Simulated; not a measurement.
# SmPt5, PBE: a self-consistent calculation at fixed positions

Program: an electronic-structure code (development build), plane waves with its own PAW datasets. The cell is a known structure type with other elements put in, at an estimated volume. It was generated, and needn't be a real material.

## Input

Lengths are in Å, energies in eV and positions fractional. Keys for the starting density, mixing and convergence are left out.

```yaml
crystal:
  lattice:
    - [5.362538, 0.0, 0.0]
    - [-2.681269, 4.644095, 0.0]
    - [0.0, 0.0, 4.249721]
  atoms:
    - { symbol: Sm, position: [0.0, 0.0, 0.0] }
    - { symbol: Pt, position: [0.3333, 0.6667, 0.0] }
    - { symbol: Pt, position: [0.6666, 0.3333, 0.0] }
    - { symbol: Pt, position: [0.5, 0.0, 0.5] }
    - { symbol: Pt, position: [0.5, 0.5, 0.5] }
    - { symbol: Pt, position: [0.0, 0.5, 0.5] }
kpoints:
  mp_grid: { grid: [4, 4, 4], shift: [0.0, 0.0, 0.5] }
magnetization:
  spin_polarized: false
scf:
  occupations: { method: fermi_dirac }
  lower_state_search: "off"
hamiltonian:
  pseudopotentials: { kind: paw }
  xc: pbe
basis:
  ecutwfc: 420
```

## Result

- Free energy: -70858.9585 eV per cell, -11809.8264 eV per atom (its zero depends on the PAW datasets)
- Energy extrapolated to zero smearing: -70858.5092 eV per cell
- Valence electrons: 106
- k-points at the start of the run: 14
- Spin: not polarised

Electrons near each atom are the smooth valence density's integral over a sphere (radii in Å: Sm 1.40, Pt 1.40). The spheres may overlap, only waves up to 11 Å⁻¹ are summed, and the values aren't ionic charges.

| Atom | Electrons |
|---|---|
| Sm 1 | 13.63 |
| Pt 2 | 17.23 |
| Pt 3 | 17.23 |
| Pt 4 | 17.23 |
| Pt 5 | 17.23 |
| Pt 6 | 17.23 |

Long-wave Fourier components of the smooth valence density, as its integral over the cell times exp(-iG·r), in electrons:

| h k l | d, Å | Re | Im |
|---|---|---|---|
| 0 1 0 | 4.644 | -16.9 | 0.00 |
| 1 0 0 | 4.644 | -16.9 | 0.00 |
| 1 -1 0 | 4.644 | -16.9 | 0.00 |
| 0 0 1 | 4.250 | -2.40 | 0.00 |
| 0 1 1 | 3.135 | 8.98 | 0.00 |
| 0 1 -1 | 3.135 | 8.98 | 0.00 |
| 1 0 1 | 3.135 | 8.97 | 0.00 |
| 1 0 -1 | 3.135 | 8.97 | 0.00 |
| 1 -1 1 | 3.135 | 8.97 | 0.00 |
| 1 -1 -1 | 3.135 | 8.97 | 0.00 |
| 1 1 0 | 2.681 | 17.1 | 0.01 |
| 1 -2 0 | 2.681 | 17.1 | 0.01 |
| 2 -1 0 | 2.681 | 17.1 | 0.01 |
| 0 2 0 | 2.322 | 22.4 | 0.00 |

This state isn't known to be the ground state.
